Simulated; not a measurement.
# SnSrLi2Se4, HSE06: a self-consistent calculation at fixed positions

Program: an electronic-structure code (development build), plane waves with its own PAW datasets. The cell is a known structure type with other elements put in, at an estimated volume. It was generated, and needn't be a real material.

## Input

Lengths are in Å, energies in eV and positions fractional. Keys for the starting density, mixing and convergence are left out.

```yaml
crystal:
  lattice:
    - [-3.432812, 3.432812, 4.081845]
    - [3.432812, -3.432812, 4.081845]
    - [3.432812, 3.432812, -4.081845]
  atoms:
    - { symbol: Sn, position: [0.0, 0.0, 0.0] }
    - { symbol: Sr, position: [0.5, 0.5, 0.0] }
    - { symbol: Li, position: [0.25, 0.75, 0.5] }
    - { symbol: Li, position: [0.75, 0.25, 0.5] }
    - { symbol: Se, position: [0.03526, 0.03526, 0.4132] }
    - { symbol: Se, position: [0.96474, 0.37794, 0.0] }
    - { symbol: Se, position: [0.62206, 0.62206, 0.5868] }
    - { symbol: Se, position: [0.37794, 0.96474, 0.0] }
kpoints:
  mp_grid: { grid: [2, 2, 3], shift: [0, 0, 0] }
magnetization:
  spin_polarized: false
scf:
  occupations: { method: fermi_dirac }
hamiltonian:
  pseudopotentials: { kind: paw }
  xc: hse06
basis:
  ecutwfc: 420
```

## Result

The hybrid ran on the mesh above. Its free energy and density were then corrected to a 4×4×4 mesh, by adding the change that a PBE run showed between the two meshes.

- Free energy: -31876.5825 eV per cell, -3984.5728 eV per atom (its zero depends on the PAW datasets)
- Valence electrons: 94
- k-points at the start of the run: 6
- Spin: not polarised

Electrons near each atom are the smooth valence density's integral over a sphere (radii in Å: Sn 1.40, Sr 1.40, Li 1.40, Se 1.40). The spheres may overlap, only waves up to 11 Å⁻¹ are summed, and the values aren't ionic charges.

| Atom | Electrons |
|---|---|
| Sn 1 | 12.47 |
| Sr 2 | 7.96 |
| Li 3 | 2.79 |
| Li 4 | 2.79 |
| Se 5 | 15.17 |
| Se 6 | 15.17 |
| Se 7 | 15.17 |
| Se 8 | 15.17 |

Long-wave Fourier components of the smooth valence density, as its integral over the cell times exp(-iG·r), in electrons:

| h k l | d, Å | Re | Im |
|---|---|---|---|
| 0 1 0 | 5.255 | 11.1 | 0.00 |
| 0 1 -1 | 5.255 | 11.1 | 0.00 |
| 1 0 0 | 5.255 | 11.1 | 0.00 |
| 1 0 -1 | 5.255 | 11.1 | 0.00 |
| 0 0 1 | 4.855 | 17.2 | 0.00 |
| 1 -1 0 | 4.855 | 17.2 | 0.00 |
| 1 1 -1 | 4.082 | -16.5 | 0.00 |
| 1 -1 1 | 3.433 | -22.4 | 0.00 |
| 1 -1 -1 | 3.433 | -22.4 | 0.00 |
| 0 2 -1 | 3.124 | 15.2 | 34.9 |
| 1 1 0 | 3.124 | 15.2 | -34.9 |
| 1 1 -2 | 3.124 | 15.2 | -34.9 |
| 2 0 -1 | 3.124 | 15.2 | 34.9 |
| 0 1 1 | 2.874 | -1.21 | -18.8 |

This state isn't known to be the ground state.
